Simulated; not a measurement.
# Si2Pt2Lu, revPBE: a self-consistent calculation at fixed positions

Program: an electronic-structure code (development build), plane waves with its own PAW datasets. The cell is a known structure type with other elements put in, at an estimated volume. It was generated, and needn't be a real material.

## Input

Lengths are in Å, energies in eV and positions fractional. Keys for the starting density, mixing and convergence are left out.

```yaml
crystal:
  lattice:
    - [0.0, 4.163639, 0.0]
    - [4.163639, 0.0, 0.0]
    - [2.081819, 2.081819, -4.787045]
  atoms:
    - { symbol: Si, position: [0.375, 0.375, 0.25] }
    - { symbol: Si, position: [0.625, 0.625, 0.75] }
    - { symbol: Pt, position: [0.75, 0.25, 0.5] }
    - { symbol: Pt, position: [0.25, 0.75, 0.5] }
    - { symbol: Lu, position: [0.0, 0.0, 0.0] }
kpoints:
  mp_grid: { grid: [5, 5, 4], shift: [0.5, 0.5, 0.0] }
magnetization:
  spin_polarized: false
scf:
  occupations: { method: fermi_dirac }
  lower_state_search: "off"
hamiltonian:
  pseudopotentials: { kind: paw }
  xc: revpbe
basis:
  ecutwfc: 420
```

## Result

- Free energy: -41087.4484 eV per cell, -8217.4897 eV per atom (its zero depends on the PAW datasets)
- Energy extrapolated to zero smearing: -41087.4049 eV per cell
- Valence electrons: 69
- k-points at the start of the run: 33
- Spin: not polarised

Electrons near each atom are the smooth valence density's integral over a sphere (radii in Å: Si 1.40, Pt 1.40, Lu 1.40). The spheres may overlap, only waves up to 11 Å⁻¹ are summed, and the values aren't ionic charges.

| Atom | Electrons |
|---|---|
| Si 1 | 3.99 |
| Si 2 | 3.99 |
| Pt 3 | 17.36 |
| Pt 4 | 17.36 |
| Lu 5 | 22.80 |

Long-wave Fourier components of the smooth valence density, as its integral over the cell times exp(-iG·r), in electrons:

| h k l | d, Å | Re | Im |
|---|---|---|---|
| 0 0 1 | 4.787 | -8.13 | 0.00 |
| 0 1 0 | 3.818 | 16.7 | 0.00 |
| 0 1 1 | 3.818 | 16.8 | 0.00 |
| 1 0 0 | 3.818 | 16.7 | 0.00 |
| 1 0 1 | 3.818 | 16.8 | 0.00 |
| 1 1 1 | 2.944 | -2.43 | 0.00 |
| 1 -1 0 | 2.944 | -2.43 | 0.00 |
| 0 1 2 | 2.533 | 16.1 | 0.00 |
| 0 1 -1 | 2.533 | 16.1 | 0.00 |
| 1 0 -1 | 2.533 | 16.1 | 0.00 |
| 1 0 2 | 2.533 | 16.1 | 0.00 |
| 1 1 0 | 2.508 | 33.1 | 0.00 |
| 1 1 2 | 2.508 | 33.1 | 0.00 |
| 1 -1 1 | 2.508 | 33.1 | 0.00 |

This state isn't known to be the ground state.
